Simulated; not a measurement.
# SrV2Sb2, PBE with spin-orbit coupling: a self-consistent calculation at fixed positions

Program: an electronic-structure code (development build), plane waves with its own PAW datasets. The cell is a known structure type with other elements put in, at an estimated volume. It was generated, and needn't be a real material.

## Input

Lengths are in Å, energies in eV and positions fractional. Keys for the starting density, mixing and convergence are left out.

```yaml
crystal:
  lattice:
    - [2.239024, 3.878099, 0.0]
    - [-2.239024, 3.878099, 0.0]
    - [0.0, 0.0, 7.438371]
  atoms:
    - { symbol: Sr, position: [0.0, 0.0, 0.0] }
    - { symbol: V, position: [0.3333, 0.3334, 0.6308] }
    - { symbol: V, position: [0.6667, 0.6666, 0.3692] }
    - { symbol: Sb, position: [0.3333, 0.3334, 0.2508] }
    - { symbol: Sb, position: [0.6667, 0.6666, 0.7492] }
kpoints:
  mp_grid: { grid: [5, 5, 3], shift: [0.0, 0.0, 0.0] }
magnetization:
  noncollinear: true
  spin_orbit: true
scf:
  occupations: { method: cold, width: 0.0162 }
hamiltonian:
  pseudopotentials: { kind: paw_fr }
  xc: pbe
basis:
  ecutwfc: 420
```

## Result

- Free energy: -22343.6023 eV per cell, -4468.7205 eV per atom (its zero depends on the PAW datasets)
- Energy extrapolated to zero smearing: -22343.6021 eV per cell
- Valence electrons: 66
- k-points at the start of the run: 24
- Spin: spinor wavefunctions, with every site's spin moment under 0.01 μB

Electrons near each atom are the smooth valence density's integral over a sphere (radii in Å: Sr 1.40, V 1.40, Sb 1.40). The spheres may overlap, only waves up to 11 Å⁻¹ are summed, and the values aren't ionic charges.

| Atom | Electrons |
|---|---|
| Sr 1 | 8.13 |
| V 2 | 11.88 |
| V 3 | 11.88 |
| Sb 4 | 13.34 |
| Sb 5 | 13.34 |

Long-wave Fourier components of the smooth valence density, as its integral over the cell times exp(-iG·r), in electrons:

| h k l | d, Å | Re | Im |
|---|---|---|---|
| 0 0 1 | 7.438 | -7.86 | 0.00 |
| 0 1 0 | 3.878 | -14.5 | 0.00 |
| 1 1 0 | 3.878 | -14.4 | 0.00 |
| 1 0 0 | 3.878 | -14.4 | 0.00 |
| 0 0 2 | 3.719 | -16.4 | 0.00 |
| 0 1 1 | 3.439 | 5.95 | 0.00 |
| 0 1 -1 | 3.439 | 17.2 | 0.00 |
| 1 1 1 | 3.439 | 17.2 | 0.00 |
| 1 1 -1 | 3.439 | 5.94 | 0.00 |
| 1 0 1 | 3.439 | 5.94 | 0.00 |
| 1 0 -1 | 3.439 | 17.2 | 0.00 |
| 0 1 2 | 2.684 | -0.29 | 0.00 |
| 0 1 -2 | 2.684 | 25.6 | 0.00 |
| 1 0 2 | 2.684 | -0.31 | 0.00 |

A later search on this cell and these settings reached a state 108 meV per atom lower, so the state above isn't the ground state.
